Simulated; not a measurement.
# Yb2SO2, PBEsol with spin-orbit coupling: a self-consistent calculation at fixed positions

Program: an electronic-structure code (development build), plane waves with its own PAW datasets. The cell is a known structure type with other elements put in, at an estimated volume. It was generated, and needn't be a real material.

## Input

Lengths are in Å, energies in eV and positions fractional. Keys for the starting density, mixing and convergence are left out.

```yaml
crystal:
  lattice:
    - [1.878917, 3.254377, 0.0]
    - [-1.878917, 3.254377, 0.0]
    - [0.0, 0.0, 6.548852]
  atoms:
    - { symbol: Yb, position: [0.3333, 0.3334, 0.2818], spin: 1, spin_axis: [-0.07523, -0.16286, -0.98378] }
    - { symbol: Yb, position: [0.6667, 0.6666, 0.7182], spin: 1, spin_axis: [-0.07523, -0.16286, -0.98378] }
    - { symbol: S, position: [0.0, 0.0, 0.0] }
    - { symbol: O, position: [0.3333, 0.3334, 0.629] }
    - { symbol: O, position: [0.6667, 0.6666, 0.371] }
kpoints:
  mp_grid: { grid: [6, 6, 3], shift: [0.0, 0.0, 0.0] }
magnetization:
  noncollinear: true
  spin_orbit: true
scf:
  occupations: { method: fermi_dirac, width: 0.0245 }
hamiltonian:
  pseudopotentials: { kind: paw_fr }
  xc: pbesol
basis:
  ecutwfc: 420
```

## Result

- Free energy: -29399.6792 eV per cell, -5879.9358 eV per atom (its zero depends on the PAW datasets)
- Energy extrapolated to zero smearing: -29399.6682 eV per cell
- Valence electrons: 66
- k-points at the start of the run: 56
- Spin: spinor wavefunctions
- Total spin moment of the cell: about (0.0, 0.0, -1.2) μB

Electrons near each atom are the smooth valence density's integral over a sphere (radii in Å: Yb 1.40, S 1.32, O 0.95). The spheres may overlap, only waves up to 11 Å⁻¹ are summed, and the values aren't ionic charges. The spin moments are the program's own, under a smooth weight round each atom that overlaps its neighbours', so an atom can show some of a neighbour's spin and they needn't add up to the total.

| Atom | Electrons | Spin moment (x, y, z), μB |
|---|---|---|
| Yb 1 | 22.10 | 0.00, -0.01, -0.46 |
| Yb 2 | 22.10 | 0.00, -0.01, -0.46 |
| S 3 | 5.37 | 0.00, 0.00, -0.07 |
| O 4 | 5.69 | 0.00, 0.00, -0.09 |
| O 5 | 5.69 | 0.00, 0.00, -0.09 |

Long-wave Fourier components of the smooth valence density, as its integral over the cell times exp(-iG·r), in electrons:

| h k l | d, Å | Re | Im |
|---|---|---|---|
| 0 0 1 | 6.549 | -11.3 | 0.00 |
| 0 0 2 | 3.274 | -29.0 | 0.00 |
| 0 1 0 | 3.254 | -18.9 | 0.00 |
| 1 0 0 | 3.254 | -18.9 | 0.00 |
| 1 1 0 | 3.254 | -18.9 | 0.00 |
| 0 1 1 | 2.914 | -12.8 | 0.00 |
| 0 1 -1 | 2.914 | 30.4 | 0.00 |
| 1 0 1 | 2.914 | -12.8 | 0.00 |
| 1 0 -1 | 2.914 | 30.4 | 0.00 |
| 1 1 1 | 2.914 | 30.4 | 0.00 |
| 1 1 -1 | 2.914 | -12.8 | 0.00 |
| 0 1 2 | 2.308 | 16.9 | 0.00 |
| 0 1 -2 | 2.308 | 11.2 | 0.00 |
| 1 0 2 | 2.308 | 16.9 | 0.00 |

This state isn't known to be the ground state.
